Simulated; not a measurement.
# S4Fe2K2, r2SCAN: a self-consistent calculation at fixed positions

Program: an electronic-structure code (development build), plane waves with its own PAW datasets. The cell matches entry 1527168 of the Crystallography Open Database, at 0.961 times its volume per atom.

## Input

Lengths are in Å, energies in eV and positions fractional. Keys for the starting density, mixing and convergence are left out.

```yaml
crystal:
  lattice:
    - [3.47831822, 5.56530916, 0.0]
    - [3.47831822, -5.56530916, 0.0]
    - [2.03912336, 0.0, -4.92288105]
  atoms:
    - { symbol: S, position: [0.306, 0.084, 0.9] }
    - { symbol: S, position: [0.916, 0.694, 0.6] }
    - { symbol: S, position: [0.694, 0.916, 0.1] }
    - { symbol: S, position: [0.084, 0.306, 0.4] }
    - { symbol: Fe, position: [0.992, 0.008, 0.75] }
    - { symbol: Fe, position: [0.008, 0.992, 0.25] }
    - { symbol: K, position: [0.355, 0.645, 0.75] }
    - { symbol: K, position: [0.645, 0.355, 0.25] }
kpoints:
  mp_grid: { grid: [3, 3, 4], shift: [0.5, 0.5, 0.5] }
magnetization:
  spin_polarized: true
scf:
  occupations: { method: methfessel_paxton, width: 0.0253 }
hamiltonian:
  pseudopotentials: { kind: paw }
  xc: r2scan
basis:
  ecutwfc: 500
```

## Result

- Free energy: -15688.2493 eV per cell, -1961.0312 eV per atom (its zero depends on the PAW datasets)
- Energy extrapolated to zero smearing: -15688.2493 eV per cell
- Valence electrons: 74
- k-points at the start of the run: 18 (the crystal's symmetry wasn't imposed)
- Spin: collinear
- Total spin moment of the cell: about 0.0 μB

Electrons near each atom are the smooth valence density's integral over a sphere (radii in Å: S 1.32, Fe 1.40, K 1.40). The spheres may overlap, only waves up to 11 Å⁻¹ are summed, and the values aren't ionic charges. The spin moments are the program's own, from other spheres that don't overlap.

| Atom | Electrons | Spin moment, μB |
|---|---|---|
| S 1 | 5.46 | -0.01 |
| S 2 | 5.46 | -0.01 |
| S 3 | 5.46 | 0.01 |
| S 4 | 5.46 | 0.01 |
| Fe 5 | 15.99 | 3.13 |
| Fe 6 | 15.99 | -3.13 |
| K 7 | 7.82 | 0.00 |
| K 8 | 7.82 | 0.00 |

Long-wave Fourier components of the smooth valence density, as its integral over the cell times exp(-iG·r), in electrons:

| h k l | d, Å | Re | Im |
|---|---|---|---|
| 0 1 0 | 5.566 | 24.4 | 0.00 |
| 1 0 0 | 5.566 | 24.4 | 0.00 |
| 1 -1 0 | 5.565 | 28.0 | 0.00 |
| 0 1 1 | 4.501 | -2.92 | 0.00 |
| 1 0 1 | 4.501 | 2.92 | 0.00 |
| 1 -1 1 | 3.687 | -5.73 | 0.00 |
| 1 -1 -1 | 3.687 | 5.73 | 0.00 |
| 1 1 0 | 3.213 | 25.1 | 0.00 |
| 1 -2 0 | 3.213 | 30.9 | 0.00 |
| 2 -1 0 | 3.213 | 30.9 | 0.00 |
| 0 1 -1 | 3.199 | 14.5 | 0.00 |
| 1 0 -1 | 3.199 | -14.5 | 0.00 |
| 1 -2 -1 | 2.963 | 4.47 | 0.00 |
| 2 -1 1 | 2.963 | -4.47 | 0.00 |

This state isn't known to be the ground state.
